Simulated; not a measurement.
# NiO3, PBE0: a self-consistent calculation at fixed positions

Program: an electronic-structure code (development build), plane waves with its own PAW datasets. The cell is a known structure type with other elements put in, then strained and with its atoms displaced. It was generated, and needn't be a real material.

## Input

Lengths are in Å, energies in eV and positions fractional. Keys for the starting density, mixing and convergence are left out.

```yaml
crystal:
  lattice:
    - [3.631183, 0.003967, -0.014838]
    - [0.003967, 3.600442, -0.004793]
    - [-0.014838, -0.004793, 3.619824]
  atoms:
    - { symbol: Ni, position: [0.977572, 0.9791, 0.010626] }
    - { symbol: O, position: [0.468726, 0.988763, 0.954633] }
    - { symbol: O, position: [0.911514, 0.476587, 0.020797] }
    - { symbol: O, position: [0.986711, 0.09169, 0.498132] }
kpoints:
  mp_grid: { grid: [3, 3, 3], shift: [0, 0, 0] }
magnetization:
  spin_polarized: false
scf:
  occupations: { method: fermi_dirac }
hamiltonian:
  pseudopotentials: { kind: paw }
  xc: pbe0
basis:
  ecutwfc: 420
```

## Result

The hybrid ran on the mesh above. Its free energy and density were then corrected to a 5×5×5 mesh, by adding the change that a PBE run showed between the two meshes.

- Free energy: -7528.1540 eV per cell, -1882.0385 eV per atom (its zero depends on the PAW datasets)
- Valence electrons: 36
- k-points at the start of the run: 14
- Spin: not polarised

Electrons near each atom are the smooth valence density's integral over a sphere (radii in Å: Ni 1.38, O 0.95). The spheres may overlap, only waves up to 11 Å⁻¹ are summed, and the values aren't ionic charges.

| Atom | Electrons |
|---|---|
| Ni 1 | 19.23 |
| O 2 | 5.49 |
| O 3 | 5.49 |
| O 4 | 5.44 |

Long-wave Fourier components of the smooth valence density, as its integral over the cell times exp(-iG·r), in electrons:

| h k l | d, Å | Re | Im |
|---|---|---|---|
| 1 0 0 | 3.631 | 18.2 | 3.98 |
| 0 0 1 | 3.620 | 18.9 | -0.27 |
| 0 1 0 | 3.600 | 18.2 | -1.15 |
| 1 0 -1 | 2.574 | 7.23 | 5.08 |
| 1 1 0 | 2.559 | 8.53 | -2.01 |
| 0 1 -1 | 2.556 | 8.76 | 2.69 |
| 1 -1 0 | 2.554 | 8.02 | 0.43 |
| 1 0 1 | 2.553 | 8.48 | 0.30 |
| 0 1 1 | 2.549 | 8.73 | 4.15 |
| 1 1 -1 | 2.097 | 2.35 | 2.85 |
| 1 -1 -1 | 2.091 | 2.53 | -2.15 |
| 1 -1 1 | 2.083 | 2.42 | -4.71 |
| 1 1 1 | 2.082 | 2.57 | 0.24 |
| 2 0 0 | 1.815 | 15.0 | 6.25 |

A later search on this cell and these settings reached a state 28 meV per atom lower, so the state above isn't the ground state.
